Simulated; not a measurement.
# As4BrO6K, LDA: a self-consistent calculation at fixed positions

Program: an electronic-structure code (development build), plane waves with its own PAW datasets. The cell matches entry 1528506 of the Crystallography Open Database, at 1.017 times its volume per atom.

## Input

Lengths are in Å, energies in eV and positions fractional. Keys for the starting density, mixing and convergence are left out.

```yaml
crystal:
  lattice:
    - [5.29032389, 0.0, 0.0]
    - [-2.64516195, 4.58155124, 0.0]
    - [0.0, 0.0, 9.02171204]
  atoms:
    - { symbol: As, position: [0.3333, 0.6667, 0.208] }
    - { symbol: As, position: [0.6666, 0.3333, 0.208] }
    - { symbol: As, position: [0.3333, 0.6667, 0.792] }
    - { symbol: As, position: [0.6667, 0.3334, 0.792] }
    - { symbol: Br, position: [0.0, 0.0, 0.0] }
    - { symbol: O, position: [0.5, 0.0, 0.318] }
    - { symbol: O, position: [0.5, 0.5, 0.318] }
    - { symbol: O, position: [0.0, 0.5, 0.318] }
    - { symbol: O, position: [0.0, 0.5, 0.682] }
    - { symbol: O, position: [0.5, 0.5, 0.682] }
    - { symbol: O, position: [0.5, 0.0, 0.682] }
    - { symbol: K, position: [0.0, 0.0, 0.5] }
kpoints:
  mp_grid: { grid: [4, 4, 2], shift: [0.0, 0.0, 0.5] }
magnetization:
  spin_polarized: true
scf:
  occupations: { method: fermi_dirac }
hamiltonian:
  pseudopotentials: { kind: paw }
  xc: lda
basis:
  ecutwfc: 420
```

## Result

- Free energy: -26616.8202 eV per cell, -2218.0683 eV per atom (its zero depends on the PAW datasets)
- Energy extrapolated to zero smearing: -26616.8202 eV per cell
- Valence electrons: 112
- k-points at the start of the run: 10
- Spin: collinear, with every site's spin moment under 0.01 μB

Electrons near each atom are the smooth valence density's integral over a sphere (radii in Å: As 1.40, Br 1.40, O 0.95, K 1.40). The spheres may overlap, only waves up to 11 Å⁻¹ are summed, and the values aren't ionic charges.

| Atom | Electrons |
|---|---|
| As 1 | 14.95 |
| As 2 | 14.95 |
| As 3 | 14.95 |
| As 4 | 14.95 |
| Br 5 | 6.00 |
| O 6 | 5.72 |
| O 7 | 5.72 |
| O 8 | 5.72 |
| O 9 | 5.72 |
| O 10 | 5.72 |
| O 11 | 5.72 |
| K 12 | 7.75 |

Long-wave Fourier components of the smooth valence density, as its integral over the cell times exp(-iG·r), in electrons:

| h k l | d, Å | Re | Im |
|---|---|---|---|
| 0 0 1 | 9.022 | -1.62 | 0.00 |
| 1 -1 0 | 4.582 | -23.4 | -0.01 |
| 0 1 0 | 4.582 | -23.4 | 0.00 |
| 1 0 0 | 4.582 | -23.4 | 0.00 |
| 0 0 2 | 4.511 | -50.6 | 0.00 |
| 1 -1 1 | 4.085 | -3.80 | 0.00 |
| 1 -1 -1 | 4.085 | -3.80 | 0.00 |
| 0 1 1 | 4.085 | -3.80 | -0.01 |
| 0 1 -1 | 4.085 | -3.79 | 0.01 |
| 1 0 1 | 4.085 | -3.80 | 0.01 |
| 1 0 -1 | 4.085 | -3.79 | -0.01 |
| 1 -1 2 | 3.214 | 32.3 | 0.01 |
| 1 -1 -2 | 3.214 | 32.3 | 0.01 |
| 0 1 2 | 3.214 | 32.3 | -0.01 |

This state isn't known to be the ground state.
